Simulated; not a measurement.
# SnCs2Br6, r2SCAN: a self-consistent calculation at fixed positions

Program: an electronic-structure code (development build), plane waves with its own PAW datasets. The cell is a known structure type with other elements put in, then strained and with its atoms displaced. It was generated, and needn't be a real material.

## Input

Lengths are in Å, energies in eV and positions fractional. Keys for the starting density, mixing and convergence are left out.

```yaml
crystal:
  lattice:
    - [0.096277, 5.268564, 5.271251]
    - [5.319131, -0.186158, 5.553686]
    - [5.255968, 5.487835, -0.122995]
  atoms:
    - { symbol: Sn, position: [0.033327, 0.985099, 0.975041] }
    - { symbol: Cs, position: [0.294665, 0.212822, 0.238818] }
    - { symbol: Cs, position: [0.713348, 0.70186, 0.782055] }
    - { symbol: Br, position: [0.737375, 0.266498, 0.241796] }
    - { symbol: Br, position: [0.272194, 0.76322, 0.236581] }
    - { symbol: Br, position: [0.267029, 0.777454, 0.738813] }
    - { symbol: Br, position: [0.794109, 0.246627, 0.732631] }
    - { symbol: Br, position: [0.270757, 0.229063, 0.745494] }
    - { symbol: Br, position: [0.788659, 0.730702, 0.237656] }
kpoints:
  mp_grid: { grid: [3, 3, 3], shift: [0.5, 0.0, 0.0] }
magnetization:
  spin_polarized: false
scf:
  occupations: { method: gaussian, width: 0.2616 }
  lower_state_search: "off"
hamiltonian:
  pseudopotentials: { kind: paw }
  xc: r2scan
basis:
  ecutwfc: 500
```

## Result

- Free energy: -34179.4820 eV per cell, -3797.7202 eV per atom (its zero depends on the PAW datasets)
- Energy extrapolated to zero smearing: -34179.4820 eV per cell
- Valence electrons: 74
- k-points at the start of the run: 14
- Spin: not polarised

Electrons near each atom are the smooth valence density's integral over a sphere (radii in Å: Sn 1.40, Cs 1.40, Br 1.40). The spheres may overlap, only waves up to 11 Å⁻¹ are summed, and the values aren't ionic charges.

| Atom | Electrons |
|---|---|
| Sn 1 | 12.15 |
| Cs 2 | 6.68 |
| Cs 3 | 6.70 |
| Br 4 | 6.05 |
| Br 5 | 6.08 |
| Br 6 | 6.25 |
| Br 7 | 6.11 |
| Br 8 | 6.10 |
| Br 9 | 6.06 |

Long-wave Fourier components of the smooth valence density, as the integral over the cell of the density times exp(-iG·r), in electrons:

| h k l | d, Å | Re | Im |
|---|---|---|---|
| 0 1 0 | 6.422 | 12.5 | 0.82 |
| 0 0 1 | 6.321 | 13.6 | 1.64 |
| 1 1 1 | 6.147 | 15.6 | 0.56 |
| 1 0 0 | 5.999 | 8.49 | -2.52 |
| 1 1 0 | 5.461 | 10.0 | -7.68 |
| 1 0 1 | 5.460 | 9.77 | 0.78 |
| 0 1 1 | 5.238 | 9.47 | 3.77 |
| 0 1 -1 | 4.013 | 9.60 | 1.19 |
| 1 2 1 | 3.838 | 9.26 | 4.51 |
| 1 1 2 | 3.795 | 9.79 | 3.84 |
| 1 -1 0 | 3.765 | 8.76 | -7.33 |
| 2 1 1 | 3.725 | 9.39 | 3.09 |
| 1 0 -1 | 3.724 | 8.47 | -2.95 |
| 1 2 0 | 3.375 | 11.7 | 0.45 |

This state isn't known to be the ground state.
